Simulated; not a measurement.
# TmVO3, PBE: a self-consistent calculation at fixed positions

Program: an electronic-structure code (development build), plane waves with its own PAW datasets. The cell is a known structure type with other elements put in, at an estimated volume. It was generated, and needn't be a real material.

## Input

Lengths are in Å, energies in eV and positions fractional. Keys for the starting density, mixing and convergence are left out.

```yaml
crystal:
  lattice:
    - [3.689571, 0.0, 0.0]
    - [0.0, 3.689571, 0.0]
    - [0.0, 0.0, 3.689571]
  atoms:
    - { symbol: Tm, position: [0.0, 0.0, 0.0] }
    - { symbol: V, position: [0.5, 0.5, 0.5] }
    - { symbol: O, position: [0.5, 0.0, 0.5] }
    - { symbol: O, position: [0.0, 0.5, 0.5] }
    - { symbol: O, position: [0.5, 0.5, 0.0] }
kpoints:
  mp_grid: { grid: [5, 5, 5], shift: [0.5, 0.5, 0.5] }
magnetization:
  spin_polarized: false
scf:
  occupations: { method: fermi_dirac }
  lower_state_search: "off"
hamiltonian:
  pseudopotentials: { kind: paw }
  xc: pbe
basis:
  ecutwfc: 420
```

## Result

- Free energy: -17531.9600 eV per cell, -3506.3920 eV per atom (its zero depends on the PAW datasets)
- Energy extrapolated to zero smearing: -17531.7741 eV per cell
- Valence electrons: 54
- k-points at the start of the run: 10
- Spin: not polarised

Electrons near each atom are the smooth valence density's integral over a sphere (radii in Å: Tm 1.40, V 1.40, O 0.95). The spheres may overlap, only waves up to 11 Å⁻¹ are summed, and the values aren't ionic charges.

| Atom | Electrons |
|---|---|
| Tm 1 | 20.92 |
| V 2 | 14.49 |
| O 3 | 5.83 |
| O 4 | 5.83 |
| O 5 | 5.83 |

Long-wave Fourier components of the smooth valence density, as the integral over the cell of the density times exp(-iG·r), in electrons:

| h k l | d, Å | Re | Im |
|---|---|---|---|
| 0 0 1 | 3.690 | 3.15 | 0.00 |
| 0 1 0 | 3.690 | 3.15 | 0.00 |
| 1 0 0 | 3.690 | 3.15 | 0.00 |
| 0 1 1 | 2.609 | 17.9 | 0.00 |
| 0 1 -1 | 2.609 | 17.9 | 0.00 |
| 1 0 1 | 2.609 | 17.9 | 0.00 |
| 1 0 -1 | 2.609 | 17.9 | 0.00 |
| 1 1 0 | 2.609 | 17.9 | 0.00 |
| 1 -1 0 | 2.609 | 17.9 | 0.00 |
| 1 1 1 | 2.130 | 16.3 | 0.00 |
| 1 1 -1 | 2.130 | 16.3 | 0.00 |
| 1 -1 1 | 2.130 | 16.3 | 0.00 |
| 1 -1 -1 | 2.130 | 16.3 | 0.00 |
| 0 0 2 | 1.845 | 23.9 | 0.00 |

This state isn't known to be the ground state. Spin polarisation was switched off, and a magnetic state may lie much lower.
